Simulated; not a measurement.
# Br6SnRb2Cl, a composed functional: a self-consistent calculation at fixed positions

Program: an electronic-structure code (development build), plane waves with its own PAW datasets. The cell is a crystal's, with a point defect. It was generated, and needn't be a real material.

## Input

Lengths are in Å, energies in eV and positions fractional. Keys for the starting density, mixing and convergence are left out.

```yaml
crystal:
  lattice:
    - [0.047072, 5.254696, 5.514347]
    - [5.484741, -0.034966, 5.596385]
    - [5.420123, 5.272116, 0.029652]
  atoms:
    - { symbol: Br, position: [0.731509, 0.263058, 0.249904] }
    - { symbol: Br, position: [0.239046, 0.745601, 0.238711] }
    - { symbol: Br, position: [0.267841, 0.717847, 0.757726] }
    - { symbol: Br, position: [0.733431, 0.25168, 0.772013] }
    - { symbol: Br, position: [0.268206, 0.23765, 0.72295] }
    - { symbol: Br, position: [0.750769, 0.751764, 0.218109] }
    - { symbol: Sn, position: [0.493675, 0.500692, 0.490757] }
    - { symbol: Rb, position: [0.251045, 0.233118, 0.269962] }
    - { symbol: Rb, position: [0.755526, 0.727196, 0.751659] }
    - { symbol: Cl, position: [0.021156, 0.882683, 0.048722] }
kpoints:
  mp_grid: { grid: [3, 3, 3], shift: [0.0, 0.5, 0.5] }
magnetization:
  spin_polarized: false
scf:
  occupations: { method: fermi_dirac, width: 0.1031 }
  lower_state_search: "off"
hamiltonian:
  pseudopotentials: { kind: paw }
  xc: { exchange: rpbe, correlation: none }
basis:
  ecutwfc: 420
```

## Result

- Free energy: -29935.5470 eV per cell, -2993.5547 eV per atom (its zero depends on the PAW datasets)
- Energy extrapolated to zero smearing: -29935.4939 eV per cell
- Valence electrons: 81
- k-points at the start of the run: 14
- Spin: not polarised

Electrons near each atom are the smooth valence density's integral over a sphere (radii in Å: Br 1.40, Sn 1.40, Rb 1.40, Cl 1.28). The spheres may overlap, only waves up to 11 Å⁻¹ are summed, and the values aren't ionic charges.

| Atom | Electrons |
|---|---|
| Br 1 | 6.12 |
| Br 2 | 6.23 |
| Br 3 | 6.15 |
| Br 4 | 6.07 |
| Br 5 | 6.09 |
| Br 6 | 6.17 |
| Sn 7 | 12.17 |
| Rb 8 | 7.42 |
| Rb 9 | 7.42 |
| Cl 10 | 6.39 |

Long-wave Fourier components of the smooth valence density, as its integral over the cell times exp(-iG·r), in electrons:

| h k l | d, Å | Re | Im |
|---|---|---|---|
| 0 1 0 | 6.319 | -9.16 | 3.68 |
| 1 1 1 | 6.265 | -4.45 | 0.67 |
| 0 0 1 | 6.223 | -5.43 | -2.27 |
| 1 0 0 | 6.196 | -8.00 | -1.18 |
| 1 1 0 | 5.540 | 13.4 | 4.13 |
| 0 1 1 | 5.428 | 13.5 | 3.82 |
| 1 0 1 | 5.281 | 13.5 | 0.52 |
| 1 2 1 | 3.917 | 14.4 | 4.60 |
| 0 1 -1 | 3.841 | 14.1 | 6.83 |
| 1 0 -1 | 3.838 | 16.5 | 3.84 |
| 2 1 1 | 3.804 | 16.5 | 0.49 |
| 1 -1 0 | 3.791 | 15.0 | -5.37 |
| 1 1 2 | 3.779 | 15.8 | 3.45 |
| 1 2 0 | 3.348 | -9.17 | 3.49 |

This state isn't known to be the ground state.
